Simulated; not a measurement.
# Zn2Na2Sb2, a composed functional: a self-consistent calculation at fixed positions

Program: an electronic-structure code (development build), plane waves with its own PAW datasets. The cell is strained, with displaced atoms. It was generated, and needn't be a real material.

## Input

Lengths are in Å, energies in eV and positions fractional. Keys for the starting density, mixing and convergence are left out.

```yaml
crystal:
  lattice:
    - [4.459867, -0.061154, -0.13997]
    - [-0.061154, 4.254893, -0.038581]
    - [-0.23612, -0.065083, 7.468391]
  atoms:
    - { symbol: Zn, position: [0.75434, 0.322515, 0.526964] }
    - { symbol: Zn, position: [0.213215, 0.677383, 0.490478] }
    - { symbol: Na, position: [0.236016, 0.321135, 0.154175] }
    - { symbol: Na, position: [0.712208, 0.814777, 0.806652] }
    - { symbol: Sb, position: [0.311945, 0.295794, 0.725041] }
    - { symbol: Sb, position: [0.77532, 0.700096, 0.282966] }
kpoints:
  mp_grid: { grid: [2, 3, 1], shift: [0, 0, 0] }
magnetization:
  spin_polarized: false
scf:
  occupations: { method: fermi_dirac, width: 0.0102 }
hamiltonian:
  pseudopotentials: { kind: paw }
  xc: { preset: r2scan0, exx: 0.301 }
basis:
  ecutwfc: 500
```

## Result

The hybrid ran on the mesh above. Its free energy and density were then corrected to a 4×4×3 mesh, by adding the change that an r2SCAN run showed between the two meshes.

- Free energy: -22623.7190 eV per cell, -3770.6198 eV per atom (its zero depends on the PAW datasets)
- Valence electrons: 72
- k-points at the start of the run: 4
- Spin: not polarised

Electrons near each atom are the smooth valence density's integral over a sphere (radii in Å: Zn 1.40, Na 1.40, Sb 1.40). The spheres may overlap, only waves up to 11 Å⁻¹ are summed, and the values aren't ionic charges.

| Atom | Electrons |
|---|---|
| Zn 1 | 11.39 |
| Zn 2 | 11.44 |
| Na 3 | 8.29 |
| Na 4 | 8.33 |
| Sb 5 | 13.39 |
| Sb 6 | 13.38 |

Long-wave Fourier components of the smooth valence density, as the integral over the cell of the density times exp(-iG·r), in electrons:

| h k l | d, Å | Re | Im |
|---|---|---|---|
| 0 0 1 | 7.456 | -19.5 | 2.26 |
| 1 0 0 | 4.452 | -1.17 | 0.81 |
| 0 1 0 | 4.253 | -15.7 | 0.04 |
| 1 0 -1 | 3.934 | -8.12 | 5.61 |
| 0 0 2 | 3.728 | -9.62 | -3.00 |
| 0 1 -1 | 3.725 | -1.63 | -6.99 |
| 1 0 1 | 3.720 | 2.88 | -10.2 |
| 0 1 1 | 3.664 | 18.4 | 3.04 |
| 1 -1 0 | 3.121 | 12.3 | 0.67 |
| 1 1 0 | 3.032 | -14.6 | 9.19 |
| 1 0 -2 | 2.952 | 17.6 | -3.11 |
| 1 -1 -1 | 2.910 | 20.9 | 5.30 |
| 1 1 -1 | 2.866 | -11.6 | -1.92 |
| 1 -1 1 | 2.848 | 14.2 | 6.19 |

This state isn't known to be the ground state.
